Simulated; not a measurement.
# Ba4Te4, a composed functional: a self-consistent calculation at fixed positions

Program: an electronic-structure code (development build), plane waves with its own PAW datasets. The cell is strained, with displaced atoms. It was generated, and needn't be a real material.

## Input

Lengths are in Å, energies in eV and positions fractional. Keys for the starting density, mixing and convergence are left out.

```yaml
crystal:
  lattice:
    - [-3.368639, 3.479073, 7.062412]
    - [3.369389, -3.459109, 7.052805]
    - [3.466414, 3.566491, 0.005178]
  atoms:
    - { symbol: Ba, position: [0.022799, 0.966205, 0.028178] }
    - { symbol: Ba, position: [0.980181, 0.480222, 0.49058] }
    - { symbol: Ba, position: [0.476653, 0.020692, 0.560121] }
    - { symbol: Ba, position: [0.517715, 0.541236, 0.982643] }
    - { symbol: Te, position: [0.242808, 0.237079, 0.016092] }
    - { symbol: Te, position: [0.236246, 0.76679, 0.483221] }
    - { symbol: Te, position: [0.734437, 0.275794, 0.467728] }
    - { symbol: Te, position: [0.739782, 0.750201, 0.933964] }
kpoints:
  mp_grid: { grid: [1, 1, 2], shift: [0, 0, 0] }
magnetization:
  spin_polarized: false
scf:
  occupations: { method: fermi_dirac, width: 0.0115 }
hamiltonian:
  pseudopotentials: { kind: paw }
  xc: { preset: r2scan0, exx: 0.22 }
basis:
  ecutwfc: 500
```

## Result

The hybrid ran on the mesh above. Its free energy and density were then corrected to a 3×3×4 mesh, by adding the change that an r2SCAN run showed between the two meshes.

- Free energy: -51853.9984 eV per cell, -6481.7498 eV per atom (its zero depends on the PAW datasets)
- Valence electrons: 104
- k-points at the start of the run: 2
- Spin: not polarised

Electrons near each atom are the smooth valence density's integral over a sphere (radii in Å: Ba 1.40, Te 1.40). The spheres may overlap, only waves up to 11 Å⁻¹ are summed, and the values aren't ionic charges.

| Atom | Electrons |
|---|---|
| Ba 1 | 7.36 |
| Ba 2 | 7.35 |
| Ba 3 | 7.36 |
| Ba 4 | 7.36 |
| Te 5 | 14.26 |
| Te 6 | 14.28 |
| Te 7 | 14.23 |
| Te 8 | 14.30 |

Long-wave Fourier components of the smooth valence density, as its integral over the cell times exp(-iG·r), in electrons:

| h k l | d, Å | Re | Im |
|---|---|---|---|
| 1 0 0 | 7.983 | -0.47 | -0.46 |
| 0 1 0 | 7.969 | 0.47 | 1.85 |
| 1 1 0 | 7.058 | -0.17 | -8.34 |
| 0 0 1 | 4.971 | -0.53 | 1.49 |
| 1 -1 0 | 4.834 | 0.44 | -8.37 |
| 1 0 1 | 4.268 | -5.40 | -5.01 |
| 0 1 -1 | 4.261 | 9.07 | 1.70 |
| 2 1 0 | 4.234 | 0.83 | 0.95 |
| 1 2 0 | 4.227 | -2.49 | 7.34 |
| 0 1 1 | 4.176 | -4.95 | 3.57 |
| 1 0 -1 | 4.173 | 4.29 | 3.17 |
| 1 1 1 | 4.068 | -25.7 | -10.6 |
| 1 1 -1 | 4.060 | -26.1 | 7.89 |
| 2 0 0 | 3.992 | -26.5 | -6.70 |

This state isn't known to be the ground state.
